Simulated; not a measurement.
# Li3Pd2O4, r2SCAN: a self-consistent calculation at fixed positions

Program: an electronic-structure code (development build), plane waves with its own PAW datasets. The cell is a known structure type with other elements put in, then strained and with its atoms displaced. It was generated, and needn't be a real material.

## Input

Lengths are in Å, energies in eV and positions fractional. Keys for the starting density, mixing and convergence are left out.

```yaml
crystal:
  lattice:
    - [0.012504, 2.802417, 0.004908]
    - [5.062517, -1.378824, 0.013289]
    - [-1.483814, 1.383509, -6.506133]
  atoms:
    - { symbol: Li, position: [0.008016, 0.509087, 0.532987] }
    - { symbol: Li, position: [0.358762, 0.592617, 0.881244] }
    - { symbol: Li, position: [0.577679, 0.417501, 0.133011] }
    - { symbol: Pd, position: [0.251652, 0.051009, 0.743655] }
    - { symbol: Pd, position: [0.918284, 0.956393, 0.306437] }
    - { symbol: O, position: [0.653942, 0.809841, 0.655521] }
    - { symbol: O, position: [0.509163, 0.230359, 0.361595] }
    - { symbol: O, position: [0.201696, 0.707719, 0.206931] }
    - { symbol: O, position: [0.765488, 0.306894, 0.838648] }
kpoints:
  mp_grid: { grid: [7, 4, 3], shift: [0.5, 0.0, 0.5] }
magnetization:
  spin_polarized: false
scf:
  occupations: { method: fermi_dirac }
  lower_state_search: "off"
hamiltonian:
  pseudopotentials: { kind: paw }
  xc: r2scan
basis:
  ecutwfc: 500
```

## Result

- Free energy: -16858.8645 eV per cell, -1873.2072 eV per atom (its zero depends on the PAW datasets)
- Energy extrapolated to zero smearing: -16858.7754 eV per cell
- Valence electrons: 69
- k-points at the start of the run: 43
- Spin: not polarised

Electrons near each atom are the smooth valence density's integral over a sphere (radii in Å: Li 1.40, Pd 1.40, O 0.95). The spheres may overlap, only waves up to 11 Å⁻¹ are summed, and the values aren't ionic charges.

| Atom | Electrons |
|---|---|
| Li 1 | 3.12 |
| Li 2 | 3.39 |
| Li 3 | 3.58 |
| Pd 4 | 18.48 |
| Pd 5 | 18.58 |
| O 6 | 5.85 |
| O 7 | 5.76 |
| O 8 | 5.99 |
| O 9 | 5.86 |

Long-wave Fourier components of the smooth valence density, as its integral over the cell times exp(-iG·r), in electrons:

| h k l | d, Å | Re | Im |
|---|---|---|---|
| 0 0 1 | 6.504 | -7.48 | 1.08 |
| 0 1 0 | 4.937 | 21.7 | -0.67 |
| 0 1 -1 | 4.447 | -16.2 | -3.04 |
| 0 1 1 | 3.563 | -1.13 | -0.43 |
| 0 0 2 | 3.252 | -28.2 | 8.26 |
| 0 1 -2 | 3.051 | -30.3 | -6.55 |
| 1 0 0 | 2.680 | 3.27 | -2.13 |
| 1 -1 1 | 2.666 | -0.42 | -4.26 |
| 1 0 1 | 2.611 | 4.72 | -10.0 |
| 1 -1 0 | 2.605 | 6.10 | -9.02 |
| 0 2 -1 | 2.503 | -7.90 | -2.96 |
| 0 1 2 | 2.471 | -8.12 | 3.48 |
| 0 2 0 | 2.469 | 6.59 | 1.27 |
| 1 0 -1 | 2.363 | -8.11 | 4.23 |

This state isn't known to be the ground state.
